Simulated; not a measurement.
# Br2Na4Te8, a composed functional: a self-consistent calculation at fixed positions

Program: an electronic-structure code (development build), plane waves with its own PAW datasets. The cell is a known structure type with other elements put in, then strained and with its atoms displaced. It was generated, and needn't be a real material.

## Input

Lengths are in Å, energies in eV and positions fractional. Keys for the starting density, mixing and convergence are left out.

```yaml
crystal:
  lattice:
    - [4.28291, -0.047598, -0.04794]
    - [-0.135755, 12.033613, 0.023325]
    - [-0.441341, 0.017825, 7.23748]
  atoms:
    - { symbol: Br, position: [0.078789, 0.973723, 0.057133] }
    - { symbol: Br, position: [0.015767, 0.505273, 0.534838] }
    - { symbol: Na, position: [0.536009, 0.180582, 0.412992] }
    - { symbol: Na, position: [0.490277, 0.680492, 0.084815] }
    - { symbol: Na, position: [0.539639, 0.808508, 0.568887] }
    - { symbol: Na, position: [0.540645, 0.306192, 0.907092] }
    - { symbol: Te, position: [0.488863, 0.418495, 0.266447] }
    - { symbol: Te, position: [0.449481, 0.965275, 0.235056] }
    - { symbol: Te, position: [0.444817, 0.548056, 0.736172] }
    - { symbol: Te, position: [0.598554, 0.057804, 0.737495] }
    - { symbol: Te, position: [0.969694, 0.202132, 0.135128] }
    - { symbol: Te, position: [0.997491, 0.680404, 0.361475] }
    - { symbol: Te, position: [0.937123, 0.805915, 0.850457] }
    - { symbol: Te, position: [0.054655, 0.293968, 0.671549] }
kpoints:
  mp_grid: { grid: [4, 2, 3], shift: [0.5, 0.5, 0.5] }
magnetization:
  spin_polarized: false
scf:
  occupations: { method: fermi_dirac }
  lower_state_search: "off"
hamiltonian:
  pseudopotentials: { kind: paw }
  xc: { exchange: r2scan, correlation: pbesol }
basis:
  ecutwfc: 500
```

## Result

- Free energy: -67587.1164 eV per cell, -4827.6512 eV per atom (its zero depends on the PAW datasets)
- Energy extrapolated to zero smearing: -67586.9461 eV per cell
- Valence electrons: 178
- k-points at the start of the run: 12
- Spin: not polarised

Electrons near each atom are the smooth valence density's integral over a sphere (radii in Å: Br 1.40, Na 1.40, Te 1.40). The spheres may overlap, only waves up to 11 Å⁻¹ are summed, and the values aren't ionic charges.

| Atom | Electrons |
|---|---|
| Br 1 | 6.92 |
| Br 2 | 6.46 |
| Na 3 | 8.46 |
| Na 4 | 8.35 |
| Na 5 | 8.43 |
| Na 6 | 8.55 |
| Te 7 | 14.02 |
| Te 8 | 14.71 |
| Te 9 | 14.24 |
| Te 10 | 14.04 |
| Te 11 | 14.08 |
| Te 12 | 14.24 |
| Te 13 | 14.16 |
| Te 14 | 14.14 |

Long-wave Fourier components of the smooth valence density, as its integral over the cell times exp(-iG·r), in electrons:

| h k l | d, Å | Re | Im |
|---|---|---|---|
| 0 1 0 | 12.031 | 0.46 | -5.00 |
| 0 0 1 | 7.232 | -1.42 | 1.30 |
| 0 1 1 | 6.208 | 12.5 | -4.87 |
| 0 1 -1 | 6.189 | 14.1 | 1.31 |
| 0 2 0 | 6.016 | -13.3 | -1.96 |
| 0 2 1 | 4.633 | -7.76 | 2.59 |
| 0 2 -1 | 4.617 | 0.69 | 7.44 |
| 1 0 0 | 4.271 | -19.5 | 3.78 |
| 1 -1 0 | 4.053 | -0.69 | 6.60 |
| 0 3 0 | 4.010 | 7.10 | 3.02 |
| 1 1 0 | 3.997 | -0.18 | 12.9 |
| 1 0 -1 | 3.799 | 9.74 | -1.21 |
| 1 -1 -1 | 3.646 | 36.4 | -8.22 |
| 0 0 2 | 3.616 | -34.9 | -4.84 |

This state isn't known to be the ground state.
